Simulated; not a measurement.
# Ge4Cu2Pr2, PBE: a self-consistent calculation at fixed positions

Program: an electronic-structure code (development build), plane waves with its own PAW datasets. The cell is a known structure type with other elements put in, then strained and with its atoms displaced. It was generated, and needn't be a real material.

## Input

Lengths are in Å, energies in eV and positions fractional. Keys for the starting density, mixing and convergence are left out.

```yaml
crystal:
  lattice:
    - [3.976458, 0.02939, 0.026083]
    - [0.02939, 3.935543, 0.074333]
    - [0.061573, 0.175473, 9.284715]
  atoms:
    - { symbol: Ge, position: [0.26694, 0.269532, 0.661853] }
    - { symbol: Ge, position: [0.741692, 0.752654, 0.335644] }
    - { symbol: Cu, position: [0.746252, 0.255229, 0.004265] }
    - { symbol: Cu, position: [0.250589, 0.765518, 0.995654] }
    - { symbol: Pr, position: [0.240642, 0.267498, 0.253276] }
    - { symbol: Pr, position: [0.759523, 0.739697, 0.756451] }
    - { symbol: Ge, position: [0.762807, 0.252037, 0.49533] }
    - { symbol: Ge, position: [0.254951, 0.761397, 0.498324] }
kpoints:
  mp_grid: { grid: [5, 5, 2], shift: [0.5, 0.0, 0.5] }
magnetization:
  spin_polarized: false
scf:
  occupations: { method: fermi_dirac }
  lower_state_search: "off"
hamiltonian:
  pseudopotentials: { kind: paw }
  xc: pbe
basis:
  ecutwfc: 420
```

## Result

- Free energy: -44297.0146 eV per cell, -5537.1268 eV per atom (its zero depends on the PAW datasets)
- Energy extrapolated to zero smearing: -44296.6297 eV per cell
- Valence electrons: 120
- k-points at the start of the run: 25
- Spin: not polarised

Electrons near each atom are the smooth valence density's integral over a sphere (radii in Å: Ge 1.40, Cu 1.40, Pr 1.40). The spheres may overlap, only waves up to 11 Å⁻¹ are summed, and the values aren't ionic charges.

| Atom | Electrons |
|---|---|
| Ge 1 | 13.35 |
| Ge 2 | 13.40 |
| Cu 3 | 18.32 |
| Cu 4 | 18.33 |
| Pr 5 | 10.64 |
| Pr 6 | 10.60 |
| Ge 7 | 13.42 |
| Ge 8 | 13.42 |

Long-wave Fourier components of the smooth valence density, as its integral over the cell times exp(-iG·r), in electrons:

| h k l | d, Å | Re | Im |
|---|---|---|---|
| 0 0 1 | 9.279 | -3.46 | -0.65 |
| 0 0 2 | 4.640 | 28.5 | 1.89 |
| 1 0 0 | 3.976 | -0.71 | 0.00 |
| 0 1 0 | 3.933 | -0.84 | 0.00 |
| 1 0 1 | 3.672 | 4.94 | 0.09 |
| 0 1 1 | 3.671 | 3.90 | -0.40 |
| 1 0 -1 | 3.638 | -5.17 | 1.10 |
| 0 1 -1 | 3.573 | -2.17 | 1.39 |
| 0 0 3 | 3.093 | 29.4 | -0.66 |
| 0 1 2 | 3.057 | -15.6 | 0.88 |
| 1 0 2 | 3.038 | -15.9 | 0.25 |
| 1 0 -2 | 3.000 | 16.0 | -0.91 |
| 0 1 -2 | 2.946 | 21.0 | -1.63 |
| 1 1 0 | 2.817 | 18.2 | -1.38 |

This state isn't known to be the ground state.
